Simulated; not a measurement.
# Se4TiZr, r2SCAN: a self-consistent calculation at fixed positions

Program: an electronic-structure code (development build), plane waves with its own PAW datasets. The cell is a slab in vacuum. It was generated, and needn't be a real material.

## Input

Lengths are in Å, energies in eV and positions fractional. Keys for the starting density, mixing and convergence are left out.

```yaml
crystal:
  lattice:
    - [5.893971, 0.0, 0.0]
    - [-0.028562, -3.721048, 0.0]
    - [0.0, 0.0, 23.07876823]
  atoms:
    - { symbol: Se, position: [0.328763, 0.981175, 0.40356033] }
    - { symbol: Se, position: [0.68929, 0.005364, 0.53444415] }
    - { symbol: Ti, position: [0.014843, 0.971481, 0.59736904] }
    - { symbol: Se, position: [0.825795, 0.491948, 0.40156251] }
    - { symbol: Se, position: [0.183924, 0.487598, 0.53745115] }
    - { symbol: Zr, position: [0.51942, 0.492635, 0.59843749] }
kpoints:
  mp_grid: { grid: [3, 5, 1], shift: [0.0, 0.5, 0.0] }
magnetization:
  spin_polarized: false
scf:
  occupations: { method: fermi_dirac }
hamiltonian:
  pseudopotentials: { kind: paw }
  xc: r2scan
basis:
  ecutwfc: 500
efield:
  axis: 3
  dipole_correction: true
```

## Result

- Free energy: -28609.3112 eV per cell, -4768.2185 eV per atom (its zero depends on the PAW datasets)
- Energy extrapolated to zero smearing: -28609.1325 eV per cell
- Valence electrons: 88
- k-points at the start of the run: 8
- Spin: not polarised

Electrons near each atom are the smooth valence density's integral over a sphere (radii in Å: Se 1.40, Ti 1.40, Zr 1.40). The spheres may overlap, only waves up to 11 Å⁻¹ are summed, and the values aren't ionic charges.

| Atom | Electrons |
|---|---|
| Se 1 | 14.46 |
| Se 2 | 15.19 |
| Ti 3 | 10.77 |
| Se 4 | 14.46 |
| Se 5 | 15.19 |
| Zr 6 | 10.06 |

Long-wave Fourier components of the smooth valence density, as its integral over the cell times exp(-iG·r), in electrons:

| h k l | d, Å | Re | Im |
|---|---|---|---|
| 0 0 1 | 23.079 | -76.2 | 2.45 |
| 0 0 2 | 11.539 | 46.0 | -5.75 |
| 0 0 3 | 7.693 | -9.71 | 10.5 |
| 1 0 0 | 5.894 | 0.85 | 0.53 |
| 0 0 4 | 5.770 | -19.4 | -16.8 |
| 1 0 1 | 5.710 | -0.48 | 0.20 |
| 1 0 -1 | 5.710 | -1.00 | -1.03 |
| 1 0 2 | 5.249 | 0.03 | -1.03 |
| 1 0 -2 | 5.249 | 0.79 | 1.37 |
| 1 0 3 | 4.679 | 0.40 | 1.58 |
| 1 0 -3 | 4.679 | -0.17 | -1.66 |
| 0 0 5 | 4.616 | 32.9 | 23.3 |
| 1 0 4 | 4.123 | -0.72 | -1.44 |
| 1 0 -4 | 4.123 | -0.70 | 1.91 |

This state isn't known to be the ground state.
